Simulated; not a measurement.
# Na6Pt5Pb, a composed functional: a self-consistent calculation at fixed positions

Program: an electronic-structure code (development build), plane waves with its own PAW datasets. The cell is a known structure type with other elements put in, at an estimated volume. It was generated, and needn't be a real material.

## Input

Lengths are in Å, energies in eV and positions fractional. Keys for the starting density, mixing and convergence are left out.

```yaml
crystal:
  lattice:
    - [0.0, 0.0, 5.93452]
    - [4.124197, -4.124197, 2.96726]
    - [4.124197, 4.124197, -2.96726]
  atoms:
    - { symbol: Na, position: [0.283, 0.0, 0.586] }
    - { symbol: Na, position: [0.283, 0.414, 0.0] }
    - { symbol: Na, position: [0.697, 0.0, 0.414] }
    - { symbol: Na, position: [0.697, 0.586, 0.0] }
    - { symbol: Pt, position: [0.0, 0.272, 0.272] }
    - { symbol: Pt, position: [0.272, 0.728, 0.272] }
    - { symbol: Pt, position: [0.0, 0.728, 0.728] }
    - { symbol: Pt, position: [0.728, 0.272, 0.728] }
    - { symbol: Pt, position: [0.45, 0.0, 0.0] }
    - { symbol: Na, position: [0.75, 0.5, 0.5] }
    - { symbol: Na, position: [0.25, 0.5, 0.5] }
    - { symbol: Pb, position: [0.06, 0.0, 0.0] }
kpoints:
  mp_grid: { grid: [4, 3, 3], shift: [0.5, 0.5, 0.5] }
magnetization:
  spin_polarized: false
scf:
  occupations: { method: fermi_dirac, width: 0.0121 }
  lower_state_search: "off"
hamiltonian:
  pseudopotentials: { kind: paw }
  xc: { exchange: r2scan, correlation: pbe }
basis:
  ecutwfc: 500
```

## Result

- Free energy: -83510.9241 eV per cell, -6959.2437 eV per atom (its zero depends on the PAW datasets)
- Energy extrapolated to zero smearing: -83510.9231 eV per cell
- Valence electrons: 158
- k-points at the start of the run: 12
- Spin: not polarised

Electrons near each atom are the smooth valence density's integral over a sphere (radii in Å: Na 1.40, Pt 1.40, Pb 1.40). The spheres may overlap, only waves up to 11 Å⁻¹ are summed, and the values aren't ionic charges.

| Atom | Electrons |
|---|---|
| Na 1 | 8.87 |
| Na 2 | 8.87 |
| Na 3 | 8.87 |
| Na 4 | 8.87 |
| Pt 5 | 17.42 |
| Pt 6 | 17.42 |
| Pt 7 | 17.42 |
| Pt 8 | 17.42 |
| Pt 9 | 17.36 |
| Na 10 | 9.17 |
| Na 11 | 9.17 |
| Pb 12 | 13.50 |

Long-wave Fourier components of the smooth valence density, as its integral over the cell times exp(-iG·r), in electrons:

| h k l | d, Å | Re | Im |
|---|---|---|---|
| 0 0 1 | 5.832 | 4.73 | 0.00 |
| 0 1 0 | 5.832 | 4.73 | 0.00 |
| 1 0 0 | 4.817 | 13.0 | -9.03 |
| 1 0 -1 | 4.817 | 13.0 | -9.04 |
| 1 1 0 | 4.817 | 13.0 | -9.04 |
| 1 1 -1 | 4.817 | 13.0 | -9.03 |
| 0 1 1 | 4.124 | 13.8 | 0.00 |
| 0 1 -1 | 4.124 | 13.8 | 0.00 |
| 1 0 1 | 3.133 | -22.6 | -6.05 |
| 1 0 -2 | 3.133 | -22.6 | -6.05 |
| 1 1 1 | 3.133 | -22.6 | -6.05 |
| 1 1 -2 | 3.133 | -22.6 | -6.05 |
| 1 2 0 | 3.133 | -22.6 | -6.05 |
| 1 2 -1 | 3.133 | -22.6 | -6.05 |

This state isn't known to be the ground state.
